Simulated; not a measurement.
# F2O2KAm, ωPBEh: a self-consistent calculation at fixed positions

Program: an electronic-structure code (development build), plane waves with its own PAW datasets. The cell matches entry 4124620 of the Crystallography Open Database, at 1.018 times its volume per atom.

## Input

Lengths are in Å, energies in eV and positions fractional. Keys for the starting density, mixing and convergence are left out.

```yaml
crystal:
  lattice:
    - [1.320249, -4.033333, 0.0]
    - [0.0, 2.232746, -3.609112]
    - [5.500767, 4.033333, 0.0]
  atoms:
    - { symbol: F, position: [0.356, 0.644, 0.068], spin: 0.0 }
    - { symbol: F, position: [0.644, 0.356, 0.932], spin: 0.0 }
    - { symbol: O, position: [0.102, 0.898, 0.306], spin: 0.0 }
    - { symbol: O, position: [0.898, 0.102, 0.694], spin: 0.0 }
    - { symbol: K, position: [0.5, 0.5, 0.5], spin: 0.0 }
    - { symbol: Am, position: [0.0, 0.0, 0.0], spin: 6.0 }
kpoints:
  mp_grid: { grid: [5, 5, 3], shift: [0, 0, 0] }
magnetization:
  spin_polarized: true
scf:
  occupations: { method: fermi_dirac }
hamiltonian:
  pseudopotentials: { kind: paw }
  xc: wpbeh
basis:
  ecutwfc: 420
```

## Result

- Free energy: -19893.9501 eV per cell, -3315.6584 eV per atom (its zero depends on the PAW datasets)
- Energy extrapolated to zero smearing: -19893.9501 eV per cell
- Valence electrons: 52
- k-points at the start of the run: 24
- Spin: collinear
- Total spin moment of the cell: about 4.0 μB

Electrons near each atom are the smooth valence density's integral over a sphere (radii in Å: F 0.96, O 0.95, K 1.40, Am 1.40). The spheres may overlap, only waves up to 11 Å⁻¹ are summed, and the values aren't ionic charges. The spin moments are the program's own, from other spheres that don't overlap.

| Atom | Electrons | Spin moment, μB |
|---|---|---|
| F 1 | 6.75 | 0.01 |
| F 2 | 6.75 | 0.01 |
| O 3 | 5.64 | -0.42 |
| O 4 | 5.64 | -0.42 |
| K 5 | 7.87 | -0.01 |
| Am 6 | 14.62 | 4.03 |

Long-wave Fourier components of the smooth valence density, as the integral over the cell of the density times exp(-iG·r), in electrons:

| h k l | d, Å | Re | Im |
|---|---|---|---|
| 0 0 1 | 6.366 | 14.6 | 0.00 |
| 0 1 0 | 3.609 | 4.78 | 0.00 |
| 1 -1 -1 | 3.609 | 4.78 | 0.00 |
| 1 0 0 | 3.609 | 4.78 | 0.00 |
| 0 1 1 | 3.430 | 15.4 | 0.00 |
| 1 -1 0 | 3.430 | 15.4 | 0.00 |
| 1 0 -1 | 3.430 | 15.4 | 0.00 |
| 0 0 2 | 3.183 | 14.6 | 0.00 |
| 0 1 -1 | 2.912 | -3.93 | 0.00 |
| 1 0 1 | 2.912 | -3.93 | 0.00 |
| 1 -1 -2 | 2.912 | -3.93 | 0.00 |
| 0 1 2 | 2.648 | -3.42 | 0.00 |
| 1 -1 1 | 2.648 | -3.42 | 0.00 |
| 1 0 -2 | 2.648 | -3.42 | 0.00 |

This state isn't known to be the ground state. An open f shell has many self-consistent states, and a run often ends in a higher one.
